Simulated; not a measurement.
# LaRu2Si2, r2SCAN: a self-consistent calculation at fixed positions

Program: an electronic-structure code (development build), plane waves with its own PAW datasets. The cell matches entry 1538187 of the Crystallography Open Database, at 1.031 times its volume per atom.

## Input

Lengths are in Å, energies in eV and positions fractional. Keys for the starting density, mixing and convergence are left out.

```yaml
crystal:
  lattice:
    - [-2.13113825, 2.13113825, 5.02561957]
    - [2.13113825, -2.13113825, 5.02561957]
    - [2.13113825, 2.13113825, -5.02561957]
  atoms:
    - { symbol: La, position: [0.0, 0.0, 0.0] }
    - { symbol: Ru, position: [0.75, 0.25, 0.5] }
    - { symbol: Ru, position: [0.25, 0.75, 0.5] }
    - { symbol: Si, position: [0.375, 0.375, 0.0] }
    - { symbol: Si, position: [0.625, 0.625, 0.0] }
kpoints:
  mp_grid: { grid: [5, 5, 6], shift: [0.5, 0.5, 0.0] }
magnetization:
  spin_polarized: false
scf:
  occupations: { method: gaussian, width: 0.1508 }
  lower_state_search: "off"
hamiltonian:
  pseudopotentials: { kind: paw }
  xc: r2scan
basis:
  ecutwfc: 500
```

## Result

- Free energy: -19328.5637 eV per cell, -3865.7127 eV per atom (its zero depends on the PAW datasets)
- Energy extrapolated to zero smearing: -19328.5482 eV per cell
- Valence electrons: 51
- k-points at the start of the run: 48
- Spin: not polarised

Electrons near each atom are the smooth valence density's integral over a sphere (radii in Å: La 1.40, Ru 1.40, Si 1.40). The spheres may overlap, only waves up to 11 Å⁻¹ are summed, and the values aren't ionic charges.

| Atom | Electrons |
|---|---|
| La 1 | 8.20 |
| Ru 2 | 15.28 |
| Ru 3 | 15.28 |
| Si 4 | 3.72 |
| Si 5 | 3.72 |

Long-wave Fourier components of the smooth valence density, as its integral over the cell times exp(-iG·r), in electrons:

| h k l | d, Å | Re | Im |
|---|---|---|---|
| 1 1 -1 | 5.026 | -19.3 | 0.00 |
| 0 1 0 | 3.924 | 3.12 | 0.00 |
| 0 1 -1 | 3.924 | 3.12 | 0.00 |
| 1 0 0 | 3.924 | 3.12 | 0.00 |
| 1 0 -1 | 3.924 | 3.12 | 0.00 |
| 0 0 1 | 3.014 | -13.3 | 0.00 |
| 1 -1 0 | 3.014 | -13.3 | 0.00 |
| 1 2 -2 | 2.634 | 4.07 | 0.00 |
| 1 2 -1 | 2.634 | 4.06 | 0.00 |
| 2 1 -2 | 2.634 | 4.07 | 0.00 |
| 2 1 -1 | 2.634 | 4.06 | 0.00 |
| 0 2 -1 | 2.585 | 19.5 | 0.00 |
| 1 1 0 | 2.585 | 19.5 | 0.00 |
| 1 1 -2 | 2.585 | 19.5 | 0.00 |

This state isn't known to be the ground state.
